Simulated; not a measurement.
# O4K2F2S2, r2SCAN: a self-consistent calculation at fixed positions

Program: an electronic-structure code (development build), plane waves with its own PAW datasets. The cell is strained, with displaced atoms. It was generated, and needn't be a real material.

## Input

Lengths are in Å, energies in eV and positions fractional. Keys for the starting density, mixing and convergence are left out.

```yaml
crystal:
  lattice:
    - [6.907122, -0.003296, 0.028126]
    - [-0.002681, 5.598793, -0.010227]
    - [-1.389404, -0.007341, 4.370847]
  atoms:
    - { symbol: O, position: [0.684746, 0.026386, 0.300664] }
    - { symbol: O, position: [0.309916, 0.532459, 0.658155] }
    - { symbol: O, position: [0.310663, 0.973928, 0.653579] }
    - { symbol: O, position: [0.69953, 0.442187, 0.312356] }
    - { symbol: K, position: [0.282466, 0.267868, 0.133248] }
    - { symbol: K, position: [0.714768, 0.75258, 0.848601] }
    - { symbol: F, position: [0.878911, 0.222715, 0.783005] }
    - { symbol: F, position: [0.122236, 0.732928, 0.245949] }
    - { symbol: S, position: [0.823432, 0.256171, 0.406314] }
    - { symbol: S, position: [0.180014, 0.750309, 0.587079] }
kpoints:
  mp_grid: { grid: [3, 3, 4], shift: [0.0, 0.5, 0.5] }
magnetization:
  spin_polarized: false
scf:
  occupations: { method: gaussian, width: 0.0116 }
  lower_state_search: "off"
hamiltonian:
  pseudopotentials: { kind: paw }
  xc: r2scan
basis:
  ecutwfc: 500
```

## Result

- Free energy: -8791.5706 eV per cell, -879.1571 eV per atom (its zero depends on the PAW datasets)
- Energy extrapolated to zero smearing: -8791.5706 eV per cell
- Valence electrons: 68
- k-points at the start of the run: 18
- Spin: not polarised

Electrons near each atom are the smooth valence density's integral over a sphere (radii in Å: O 0.95, K 1.40, F 0.96, S 1.32). The spheres may overlap, only waves up to 11 Å⁻¹ are summed, and the values aren't ionic charges.

| Atom | Electrons |
|---|---|
| O 1 | 5.80 |
| O 2 | 5.93 |
| O 3 | 5.87 |
| O 4 | 6.15 |
| K 5 | 7.83 |
| K 6 | 7.83 |
| F 7 | 6.80 |
| F 8 | 6.94 |
| S 9 | 8.45 |
| S 10 | 8.65 |

Long-wave Fourier components of the smooth valence density, as its integral over the cell times exp(-iG·r), in electrons:

| h k l | d, Å | Re | Im |
|---|---|---|---|
| 1 0 0 | 6.591 | 2.21 | -0.07 |
| 0 1 0 | 5.599 | 0.02 | -0.81 |
| 0 0 1 | 4.376 | -6.36 | -0.84 |
| 1 0 -1 | 4.284 | -2.76 | 2.37 |
| 1 -1 0 | 4.271 | -6.86 | 2.03 |
| 1 1 0 | 4.263 | 6.34 | 2.02 |
| 0 1 -1 | 3.454 | 4.60 | -3.43 |
| 0 1 1 | 3.442 | -4.58 | 0.10 |
| 1 1 -1 | 3.406 | -21.5 | 0.31 |
| 1 -1 -1 | 3.398 | 21.7 | -1.31 |
| 2 0 0 | 3.296 | -26.5 | 0.17 |
| 1 0 1 | 3.228 | 2.86 | 2.15 |
| 2 0 -1 | 3.119 | 18.8 | -1.03 |
| 2 -1 0 | 2.843 | -14.3 | -0.01 |

This state isn't known to be the ground state.
